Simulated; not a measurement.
# Ba4S12Ta4H6Cs2Be2, r2SCAN: a self-consistent calculation at fixed positions

Program: an electronic-structure code (development build), plane waves with its own PAW datasets. The cell is a stack of two films. It was generated, and needn't be a real material.

## Input

Lengths are in Å, energies in eV and positions fractional. Keys for the starting density, mixing and convergence are left out.

```yaml
crystal:
  lattice:
    - [5.908884, -0.111298, 0.023013]
    - [-0.139991, 7.430114, -0.053429]
    - [0.065558, -0.121008, 17.117354]
  atoms:
    - { symbol: Ba, position: [0.960517, 0.5221, 0.054151] }
    - { symbol: Ba, position: [0.949593, 0.013965, 0.37909] }
    - { symbol: Ba, position: [0.460447, 0.528665, 0.267917] }
    - { symbol: Ba, position: [0.466565, 0.030345, 0.59798] }
    - { symbol: S, position: [0.449249, 0.023746, 0.273703] }
    - { symbol: S, position: [0.452699, 0.522132, 0.603007] }
    - { symbol: S, position: [0.949743, 0.749597, 0.218258] }
    - { symbol: S, position: [0.957135, 0.255024, 0.543915] }
    - { symbol: S, position: [0.466225, 0.7609, 0.102351] }
    - { symbol: S, position: [0.4618, 0.262275, 0.435367] }
    - { symbol: S, position: [0.952466, 0.019786, 0.054175] }
    - { symbol: S, position: [0.945781, 0.516843, 0.381687] }
    - { symbol: S, position: [0.446224, 0.270454, 0.112369] }
    - { symbol: S, position: [0.482715, 0.778883, 0.43923] }
    - { symbol: S, position: [0.961836, 0.270545, 0.220024] }
    - { symbol: S, position: [0.959013, 0.773407, 0.547188] }
    - { symbol: Ta, position: [0.214234, 0.021284, 0.157539] }
    - { symbol: Ta, position: [0.210312, 0.526013, 0.490158] }
    - { symbol: Ta, position: [0.719106, 0.004341, 0.161225] }
    - { symbol: Ta, position: [0.731814, 0.529393, 0.484747] }
    - { symbol: H, position: [0.682083, 0.330824, 0.800181] }
    - { symbol: H, position: [0.182324, 0.011455, 0.855249] }
    - { symbol: Cs, position: [0.195195, 0.407482, 0.886195] }
    - { symbol: Cs, position: [0.670565, 0.93034, 0.773001] }
    - { symbol: H, position: [0.884453, 0.563385, 0.731472] }
    - { symbol: H, position: [0.386077, 0.786593, 0.925589] }
    - { symbol: H, position: [0.983842, 0.777748, 0.925219] }
    - { symbol: H, position: [0.475838, 0.551531, 0.734344] }
    - { symbol: Be, position: [0.670888, 0.468738, 0.761924] }
    - { symbol: Be, position: [0.181362, 0.853648, 0.900182] }
kpoints:
  mp_grid: { grid: [3, 3, 1], shift: [0.0, 0.5, 0.5] }
magnetization:
  spin_polarized: false
scf:
  occupations: { method: fermi_dirac }
  lower_state_search: "off"
hamiltonian:
  pseudopotentials: { kind: paw }
  xc: r2scan
basis:
  ecutwfc: 500
```

## Result

- Free energy: -86188.7661 eV per cell, -2872.9589 eV per atom (its zero depends on the PAW datasets)
- Energy extrapolated to zero smearing: -86188.6959 eV per cell
- Valence electrons: 192
- k-points at the start of the run: 5
- Spin: not polarised

Electrons near each atom are the smooth valence density's integral over a sphere (radii in Å: Ba 1.40, S 1.32, Ta 1.40, H 0.66, Cs 1.40, Be 1.31). The spheres may overlap, only waves up to 11 Å⁻¹ are summed, and the values aren't ionic charges.

| Atom | Electrons |
|---|---|
| Ba 1 | 7.27 |
| Ba 2 | 7.29 |
| Ba 3 | 7.28 |
| Ba 4 | 7.27 |
| S 5 | 5.47 |
| S 6 | 5.40 |
| S 7 | 5.36 |
| S 8 | 5.31 |
| S 9 | 5.37 |
| S 10 | 5.34 |
| S 11 | 5.59 |
| S 12 | 5.69 |
| S 13 | 5.41 |
| S 14 | 5.40 |
| S 15 | 5.36 |
| S 16 | 5.39 |
| Ta 17 | 11.20 |
| Ta 18 | 11.11 |
| Ta 19 | 11.20 |
| Ta 20 | 11.34 |
| H 21 | 0.77 |
| H 22 | 0.70 |
| Cs 23 | 6.69 |
| Cs 24 | 6.68 |
| H 25 | 0.65 |
| H 26 | 0.70 |
| H 27 | 0.72 |
| H 28 | 0.69 |
| Be 29 | 2.36 |
| Be 30 | 2.30 |

Long-wave Fourier components of the smooth valence density, as its integral over the cell times exp(-iG·r), in electrons:

| h k l | d, Å | Re | Im |
|---|---|---|---|
| 0 0 1 | 17.116 | -21.6 | -43.5 |
| 0 0 2 | 8.558 | 15.9 | -21.0 |
| 0 1 0 | 7.426 | -0.78 | 4.09 |
| 0 1 -1 | 6.847 | 26.9 | 10.1 |
| 0 1 1 | 6.777 | 22.4 | -16.8 |
| 1 0 0 | 5.906 | 0.31 | 1.58 |
| 0 0 3 | 5.705 | -46.5 | -7.46 |
| 0 1 -2 | 5.648 | -26.7 | 24.2 |
| 1 0 1 | 5.595 | 7.78 | -11.5 |
| 1 0 -1 | 5.570 | 8.25 | 0.68 |
| 0 1 2 | 5.570 | -29.0 | -18.0 |
| 1 0 2 | 4.877 | 14.3 | 0.55 |
| 1 0 -2 | 4.844 | 9.38 | -12.5 |
| 1 -1 0 | 4.709 | 1.98 | 6.88 |

This state isn't known to be the ground state.
